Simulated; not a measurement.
# Mn12Sr, revPBE: a self-consistent calculation at fixed positions

Program: an electronic-structure code (development build), plane waves with its own PAW datasets. The cell is a known structure type with other elements put in, then strained and with its atoms displaced. It was generated, and needn't be a real material.

## Input

Lengths are in Å, energies in eV and positions fractional. Keys for the starting density, mixing and convergence are left out.

```yaml
crystal:
  lattice:
    - [0.073318, -0.077353, 5.093471]
    - [4.382953, -4.377704, 2.679752]
    - [4.453883, 4.521951, -2.550298]
  atoms:
    - { symbol: Mn, position: [0.504588, 0.778811, 0.785953] }
    - { symbol: Mn, position: [0.314146, 0.228046, 0.776557] }
    - { symbol: Mn, position: [0.524126, 0.224548, 0.233305] }
    - { symbol: Mn, position: [0.730275, 0.776779, 0.222411] }
    - { symbol: Sr, position: [0.024618, 0.003292, 0.014169] }
    - { symbol: Mn, position: [0.488104, 0.003213, 0.494797] }
    - { symbol: Mn, position: [0.493516, 0.500695, 0.973858] }
    - { symbol: Mn, position: [0.005921, 0.00196, 0.499486] }
    - { symbol: Mn, position: [0.992673, 0.515643, 0.002762] }
    - { symbol: Mn, position: [0.003343, 0.355465, 0.361618] }
    - { symbol: Mn, position: [0.351354, 0.654741, 0.379964] }
    - { symbol: Mn, position: [0.009572, 0.62102, 0.641863] }
    - { symbol: Mn, position: [0.664491, 0.340632, 0.623421] }
kpoints:
  mp_grid: { grid: [4, 3, 3], shift: [0.5, 0.0, 0.0] }
magnetization:
  spin_polarized: false
scf:
  occupations: { method: fermi_dirac, width: 0.0801 }
  lower_state_search: "off"
hamiltonian:
  pseudopotentials: { kind: paw }
  xc: revpbe
basis:
  ecutwfc: 420
```

## Result

- Free energy: -50367.3582 eV per cell, -3874.4122 eV per atom (its zero depends on the PAW datasets)
- Energy extrapolated to zero smearing: -50367.0762 eV per cell
- Valence electrons: 190
- k-points at the start of the run: 18
- Spin: not polarised

Electrons near each atom are the smooth valence density's integral over a sphere (radii in Å: Mn 1.40, Sr 1.40). The spheres may overlap, only waves up to 11 Å⁻¹ are summed, and the values aren't ionic charges.

| Atom | Electrons |
|---|---|
| Mn 1 | 14.51 |
| Mn 2 | 14.54 |
| Mn 3 | 14.47 |
| Mn 4 | 14.48 |
| Sr 5 | 8.19 |
| Mn 6 | 14.67 |
| Mn 7 | 14.63 |
| Mn 8 | 14.72 |
| Mn 9 | 14.60 |
| Mn 10 | 14.41 |
| Mn 11 | 14.37 |
| Mn 12 | 14.39 |
| Mn 13 | 14.42 |

Long-wave Fourier components of the smooth valence density, as its integral over the cell times exp(-iG·r), in electrons:

| h k l | d, Å | Re | Im |
|---|---|---|---|
| 0 0 1 | 6.345 | -20.1 | 0.93 |
| 0 1 0 | 6.137 | -16.3 | -0.90 |
| 1 1 -1 | 4.469 | -12.8 | 1.99 |
| 1 1 0 | 4.468 | -12.1 | 1.31 |
| 0 1 1 | 4.415 | -20.8 | -0.07 |
| 0 1 -1 | 4.408 | -21.4 | 8.14 |
| 1 0 -1 | 4.354 | -15.3 | 6.15 |
| 1 0 0 | 4.349 | -13.4 | 0.46 |
| 0 0 2 | 3.173 | 3.73 | 5.44 |
| 1 1 -2 | 3.167 | 8.06 | -7.65 |
| 1 1 1 | 3.166 | 0.09 | 1.24 |
| 1 2 0 | 3.156 | 10.1 | -6.11 |
| 1 2 -1 | 3.155 | 4.50 | -5.05 |
| 1 0 -2 | 3.127 | 1.54 | 4.87 |

This state isn't known to be the ground state.
